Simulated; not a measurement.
# KYb2F7, PBE: a self-consistent calculation at fixed positions

Program: an electronic-structure code (development build), plane waves with its own PAW datasets. The cell is disordered. It was generated, and needn't be a real material.

## Input

Lengths are in Å, energies in eV and positions fractional. Keys for the starting density, mixing and convergence are left out.

```yaml
crystal:
  lattice:
    - [5.752828, -0.035845, -0.38252]
    - [0.460997, 6.313257, 0.292652]
    - [-0.211714, 0.118261, 4.650591]
  atoms:
    - { symbol: K, position: [0.90635, 0.703342, 0.642147] }
    - { symbol: Yb, position: [0.270826, 0.142462, 0.715629] }
    - { symbol: Yb, position: [0.826228, 0.263253, 0.142504] }
    - { symbol: F, position: [0.71502, 0.109431, 0.640503] }
    - { symbol: F, position: [0.131136, 0.910725, 0.146955] }
    - { symbol: F, position: [0.528698, 0.494501, 0.403498] }
    - { symbol: F, position: [0.646725, 0.657855, 0.123273] }
    - { symbol: F, position: [0.380391, 0.300025, 0.216146] }
    - { symbol: F, position: [0.473235, 0.87332, 0.39657] }
    - { symbol: F, position: [0.17867, 0.522461, 0.128427] }
kpoints:
  mp_grid: { grid: [3, 3, 4], shift: [0.0, 0.5, 0.5] }
magnetization:
  spin_polarized: false
scf:
  occupations: { method: fermi_dirac }
  lower_state_search: "off"
hamiltonian:
  pseudopotentials: { kind: paw }
  xc: pbe
basis:
  ecutwfc: 420
```

## Result

- Free energy: -34784.5767 eV per cell, -3478.4577 eV per atom (its zero depends on the PAW datasets)
- Energy extrapolated to zero smearing: -34784.3299 eV per cell
- Valence electrons: 106
- k-points at the start of the run: 18
- Spin: not polarised

Electrons near each atom are the smooth valence density's integral over a sphere (radii in Å: K 1.40, Yb 1.40, F 0.96). The spheres may overlap, only waves up to 11 Å⁻¹ are summed, and the values aren't ionic charges.

| Atom | Electrons |
|---|---|
| K 1 | 7.84 |
| Yb 2 | 21.79 |
| Yb 3 | 21.80 |
| F 4 | 6.64 |
| F 5 | 6.60 |
| F 6 | 6.58 |
| F 7 | 6.57 |
| F 8 | 6.66 |
| F 9 | 6.59 |
| F 10 | 6.60 |

Long-wave Fourier components of the smooth valence density, as the integral over the cell of the density times exp(-iG·r), in electrons:

| h k l | d, Å | Re | Im |
|---|---|---|---|
| 0 1 0 | 6.306 | 5.96 | -26.3 |
| 1 0 0 | 5.715 | -3.06 | -1.62 |
| 0 0 1 | 4.614 | 3.79 | -14.0 |
| 1 1 0 | 4.394 | -0.39 | -12.6 |
| 1 -1 0 | 4.091 | 2.82 | -9.83 |
| 0 1 1 | 3.866 | -5.89 | 11.9 |
| 1 0 -1 | 3.814 | -0.97 | 1.72 |
| 0 1 -1 | 3.596 | -9.31 | -27.1 |
| 1 0 1 | 3.402 | 28.1 | 6.32 |
| 1 -1 -1 | 3.285 | -24.1 | -8.39 |
| 1 1 -1 | 3.242 | 15.8 | 22.7 |
| 0 2 0 | 3.153 | -17.2 | -14.7 |
| 1 1 1 | 3.125 | 6.89 | -31.5 |
| 1 -1 1 | 2.878 | 7.87 | 18.4 |

This state isn't known to be the ground state.
